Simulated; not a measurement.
# Zn2P2CaSeBi2O2, r2SCAN: a self-consistent calculation at fixed positions

Program: an electronic-structure code (development build), plane waves with its own PAW datasets. The cell is a stack of two films. It was generated, and needn't be a real material.

## Input

Lengths are in Å, energies in eV and positions fractional. Keys for the starting density, mixing and convergence are left out.

```yaml
crystal:
  lattice:
    - [3.717064, 0.068017, -0.065866]
    - [0.79842, -6.590845, 0.146869]
    - [-0.135201, -0.200336, 8.01455]
  atoms:
    - { symbol: Zn, position: [0.265788, 0.527985, 0.368672] }
    - { symbol: Zn, position: [0.263584, 0.257487, 0.072677] }
    - { symbol: P, position: [0.272171, 0.161899, 0.389626] }
    - { symbol: P, position: [0.260455, 0.630602, 0.0675] }
    - { symbol: Ca, position: [0.747311, 0.908871, 0.232342] }
    - { symbol: Se, position: [0.469524, 0.126796, 0.883562] }
    - { symbol: Bi, position: [0.85542, 0.302156, 0.585092] }
    - { symbol: Bi, position: [0.147514, 0.757775, 0.722711] }
    - { symbol: O, position: [0.942001, 0.130167, 0.871959] }
    - { symbol: O, position: [0.491957, 0.026793, 0.650486] }
kpoints:
  mp_grid: { grid: [5, 3, 3], shift: [0.0, 0.5, 0.5] }
magnetization:
  spin_polarized: false
scf:
  occupations: { method: fermi_dirac }
  lower_state_search: "off"
hamiltonian:
  pseudopotentials: { kind: paw }
  xc: r2scan
basis:
  ecutwfc: 500
```

## Result

- Free energy: -41420.8424 eV per cell, -4142.0842 eV per atom (its zero depends on the PAW datasets)
- Energy extrapolated to zero smearing: -41420.7602 eV per cell
- Valence electrons: 102
- k-points at the start of the run: 23
- Spin: not polarised

Electrons near each atom are the smooth valence density's integral over a sphere (radii in Å: Zn 1.40, P 1.39, Ca 1.40, Se 1.40, Bi 1.40, O 0.95). The spheres may overlap, only waves up to 11 Å⁻¹ are summed, and the values aren't ionic charges.

| Atom | Electrons |
|---|---|
| Zn 1 | 11.29 |
| Zn 2 | 12.00 |
| P 3 | 4.75 |
| P 4 | 4.38 |
| Ca 5 | 8.47 |
| Se 6 | 16.31 |
| Bi 7 | 12.89 |
| Bi 8 | 12.64 |
| O 9 | 5.84 |
| O 10 | 5.62 |

Long-wave Fourier components of the smooth valence density, as its integral over the cell times exp(-iG·r), in electrons:

| h k l | d, Å | Re | Im |
|---|---|---|---|
| 0 0 1 | 8.004 | 2.03 | 12.2 |
| 0 1 0 | 6.598 | 11.2 | -19.6 |
| 0 1 1 | 5.218 | 17.7 | 5.81 |
| 0 1 -1 | 4.974 | 8.77 | -20.4 |
| 0 0 2 | 4.002 | -4.11 | 1.65 |
| 1 0 0 | 3.696 | -3.19 | -18.1 |
| 0 1 2 | 3.498 | -6.07 | -19.2 |
| 1 0 -1 | 3.408 | -5.42 | -7.87 |
| 1 1 0 | 3.377 | -8.13 | 18.0 |
| 0 1 -2 | 3.350 | -9.71 | -22.6 |
| 1 0 1 | 3.306 | -11.1 | -5.63 |
| 0 2 0 | 3.299 | -10.7 | -12.3 |
| 1 1 -1 | 3.124 | -20.4 | -2.17 |
| 0 2 1 | 3.104 | 1.53 | -24.0 |

This state isn't known to be the ground state.
